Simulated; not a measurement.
# VOsO3, HSE06: a self-consistent calculation at fixed positions

Program: an electronic-structure code (development build), plane waves with its own PAW datasets. The cell is a known structure type with other elements put in, at an estimated volume. It was generated, and needn't be a real material.

## Input

Lengths are in Å, energies in eV and positions fractional. Keys for the starting density, mixing and convergence are left out.

```yaml
crystal:
  lattice:
    - [3.518968, 0.0, 0.0]
    - [0.0, 3.518968, 0.0]
    - [0.0, 0.0, 3.518968]
  atoms:
    - { symbol: V, position: [0.5, 0.5, 0.5], spin: 2.0 }
    - { symbol: Os, position: [0.0, 0.0, 0.0], spin: 2.0 }
    - { symbol: O, position: [0.5, 0.5, 0.0], spin: 0.0 }
    - { symbol: O, position: [0.0, 0.5, 0.5], spin: 0.0 }
    - { symbol: O, position: [0.5, 0.0, 0.5], spin: 0.0 }
kpoints:
  mp_grid: { grid: [5, 5, 5], shift: [0, 0, 0] }
magnetization:
  spin_polarized: true
scf:
  occupations: { method: gaussian, width: 0.0233 }
hamiltonian:
  pseudopotentials: { kind: paw }
  xc: hse06
basis:
  ecutwfc: 420
```

## Result

- Free energy: -15992.0447 eV per cell, -3198.4089 eV per atom (its zero depends on the PAW datasets)
- Energy extrapolated to zero smearing: -15992.0447 eV per cell
- Valence electrons: 47
- k-points at the start of the run: 10
- Spin: collinear
- Total spin moment of the cell: about 3.0 μB

Electrons near each atom are the smooth valence density's integral over a sphere (radii in Å: V 1.40, Os 1.40, O 0.95). The spheres may overlap, only waves up to 11 Å⁻¹ are summed, and the values aren't ionic charges. The spin moments are the program's own, from other spheres that don't overlap.

| Atom | Electrons | Spin moment, μB |
|---|---|---|
| V 1 | 15.87 | -0.72 |
| Os 2 | 14.32 | 2.93 |
| O 3 | 5.96 | 0.19 |
| O 4 | 5.96 | 0.19 |
| O 5 | 5.96 | 0.19 |

Long-wave Fourier components of the smooth valence density, as its integral over the cell times exp(-iG·r), in electrons:

| h k l | d, Å | Re | Im |
|---|---|---|---|
| 0 0 1 | 3.519 | -3.60 | 0.00 |
| 0 1 0 | 3.519 | -3.60 | 0.00 |
| 1 0 0 | 3.519 | -3.60 | 0.00 |
| 0 1 1 | 2.488 | 10.5 | 0.00 |
| 0 1 -1 | 2.488 | 10.5 | 0.00 |
| 1 0 1 | 2.488 | 10.5 | 0.00 |
| 1 0 -1 | 2.488 | 10.5 | 0.00 |
| 1 1 0 | 2.488 | 10.5 | 0.00 |
| 1 -1 0 | 2.488 | 10.5 | 0.00 |
| 1 1 1 | 2.032 | 9.00 | 0.00 |
| 1 1 -1 | 2.032 | 9.02 | 0.00 |
| 1 -1 1 | 2.032 | 9.00 | 0.00 |
| 1 -1 -1 | 2.032 | 9.00 | 0.00 |
| 0 0 2 | 1.760 | 16.5 | 0.00 |

This state isn't known to be the ground state. A hybrid can settle in a wrong state on a partly filled d or f shell, so these values are doubtful.
